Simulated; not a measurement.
# K2NaF5Mo, RPBE: a self-consistent calculation at fixed positions

Program: an electronic-structure code (development build), plane waves with its own PAW datasets. The cell is a crystal's, with a point defect. It was generated, and needn't be a real material.

## Input

Lengths are in Å, energies in eV and positions fractional. Keys for the starting density, mixing and convergence are left out.

```yaml
crystal:
  lattice:
    - [0.012014, 4.150377, 4.168026]
    - [4.142242, -0.063695, 4.243735]
    - [4.13295, 4.216795, -0.054404]
  atoms:
    - { symbol: K, position: [0.250058, 0.247279, 0.248261] }
    - { symbol: K, position: [0.749201, 0.747179, 0.757701] }
    - { symbol: Na, position: [0.494421, 0.503698, 0.496964] }
    - { symbol: F, position: [0.762681, 0.239303, 0.237012] }
    - { symbol: F, position: [0.24197, 0.758268, 0.763775] }
    - { symbol: F, position: [0.756976, 0.238959, 0.761759] }
    - { symbol: F, position: [0.241414, 0.238599, 0.761665] }
    - { symbol: F, position: [0.756935, 0.768147, 0.233114] }
    - { symbol: Mo, position: [0.999206, 0.99629, 0.004713] }
kpoints:
  mp_grid: { grid: [4, 4, 4], shift: [0.0, 0.0, 0.5] }
magnetization:
  spin_polarized: false
scf:
  occupations: { method: fermi_dirac, width: 0.0307 }
  lower_state_search: "off"
hamiltonian:
  pseudopotentials: { kind: paw }
  xc: rpbe
total_charge: 1
basis:
  ecutwfc: 420
```

## Result

- Free energy: -13600.3953 eV per cell, -1511.1550 eV per atom (its zero depends on the PAW datasets)
- Energy extrapolated to zero smearing: -13600.3617 eV per cell
- Valence electrons: 75
- k-points at the start of the run: 32
- Spin: not polarised

Electrons near each atom are the smooth valence density's integral over a sphere (radii in Å: K 1.40, Na 1.40, F 0.96, Mo 1.40). The spheres may overlap, only waves up to 11 Å⁻¹ are summed, and the values aren't ionic charges.

| Atom | Electrons |
|---|---|
| K 1 | 7.80 |
| K 2 | 7.80 |
| Na 3 | 8.50 |
| F 4 | 6.73 |
| F 5 | 6.73 |
| F 6 | 6.70 |
| F 7 | 6.71 |
| F 8 | 6.73 |
| Mo 9 | 12.84 |

Long-wave Fourier components of the smooth valence density, as its integral over the cell times exp(-iG·r), in electrons:

| h k l | d, Å | Re | Im |
|---|---|---|---|
| 0 1 0 | 4.897 | 5.38 | -6.21 |
| 0 0 1 | 4.883 | 6.08 | 6.17 |
| 1 1 1 | 4.801 | 4.49 | 6.29 |
| 1 0 0 | 4.783 | 4.55 | 6.32 |
| 1 1 0 | 4.231 | 10.8 | 0.36 |
| 1 0 1 | 4.214 | 23.3 | 1.09 |
| 0 1 1 | 4.131 | 10.9 | -0.23 |
| 0 1 -1 | 3.033 | 19.4 | 0.27 |
| 1 2 1 | 2.964 | 7.98 | 0.74 |
| 1 1 2 | 2.951 | 18.9 | 0.87 |
| 1 -1 0 | 2.949 | 18.8 | 1.22 |
| 1 0 -1 | 2.949 | 7.92 | 0.97 |
| 2 1 1 | 2.941 | 18.6 | 0.68 |
| 1 2 0 | 2.570 | -0.98 | -4.51 |

This state isn't known to be the ground state.
